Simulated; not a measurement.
# Ag2Bi2K4, a composed functional: a self-consistent calculation at fixed positions

Program: an electronic-structure code (development build), plane waves with its own PAW datasets. The cell is a crystal's, with a point defect. It was generated, and needn't be a real material.

## Input

Lengths are in Å, energies in eV and positions fractional. Keys for the starting density, mixing and convergence are left out.

```yaml
crystal:
  lattice:
    - [5.174471, 4.058654, -0.032002]
    - [5.15562, -4.034898, -0.01791]
    - [0.029919, 0.010645, -6.01022]
  atoms:
    - { symbol: Ag, position: [0.238846, 0.769043, 0.751345] }
    - { symbol: Bi, position: [0.746176, 0.244086, 0.258219] }
    - { symbol: Ag, position: [0.496274, 0.468499, 0.002984] }
    - { symbol: Bi, position: [0.488032, 0.533845, 0.5131] }
    - { symbol: K, position: [0.679383, 0.949443, 0.724174] }
    - { symbol: K, position: [0.330709, 0.013007, 0.204674] }
    - { symbol: K, position: [0.039228, 0.676794, 0.237272] }
    - { symbol: K, position: [0.02801, 0.292692, 0.767018] }
kpoints:
  mp_grid: { grid: [2, 2, 2], shift: [0, 0, 0] }
magnetization:
  spin_polarized: false
scf:
  occupations: { method: fermi_dirac }
hamiltonian:
  pseudopotentials: { kind: paw }
  xc: { exchange: pbe, correlation: pbe, exx: { coeff: 0.424 } }
basis:
  ecutwfc: 420
```

## Result

The hybrid ran on the mesh above. Its free energy and density were then corrected to a 3×3×3 mesh, by adding the change that a PBE run showed between the two meshes.

- Free energy: -46143.8043 eV per cell, -5767.9755 eV per atom (its zero depends on the PAW datasets)
- Valence electrons: 104
- k-points at the start of the run: 8
- Spin: not polarised

Electrons near each atom are the smooth valence density's integral over a sphere (radii in Å: Ag 1.40, Bi 1.40, K 1.40). The spheres may overlap, only waves up to 11 Å⁻¹ are summed, and the values aren't ionic charges.

| Atom | Electrons |
|---|---|
| Ag 1 | 18.29 |
| Bi 2 | 13.15 |
| Ag 3 | 18.23 |
| Bi 4 | 13.12 |
| K 5 | 7.86 |
| K 6 | 7.87 |
| K 7 | 7.87 |
| K 8 | 7.85 |

Long-wave Fourier components of the smooth valence density, as the integral over the cell of the density times exp(-iG·r), in electrons:

| h k l | d, Å | Re | Im |
|---|---|---|---|
| 1 0 0 | 6.385 | -21.2 | -8.69 |
| 0 1 0 | 6.357 | -17.4 | 4.83 |
| 0 0 1 | 6.010 | 6.21 | 5.37 |
| 1 1 0 | 5.165 | 42.9 | 1.64 |
| 1 0 1 | 4.396 | 11.0 | -1.95 |
| 0 1 1 | 4.374 | -21.3 | -3.48 |
| 0 1 -1 | 4.360 | 12.9 | -7.23 |
| 1 0 -1 | 4.357 | -18.7 | -4.10 |
| 1 -1 0 | 4.047 | -8.58 | -0.34 |
| 1 1 1 | 3.936 | 7.33 | 5.45 |
| 1 1 -1 | 3.898 | -0.15 | -0.81 |
| 1 -1 1 | 3.362 | -13.0 | -6.52 |
| 1 -1 -1 | 3.351 | 21.6 | -7.86 |
| 2 0 0 | 3.193 | 3.48 | -4.37 |

This state isn't known to be the ground state.
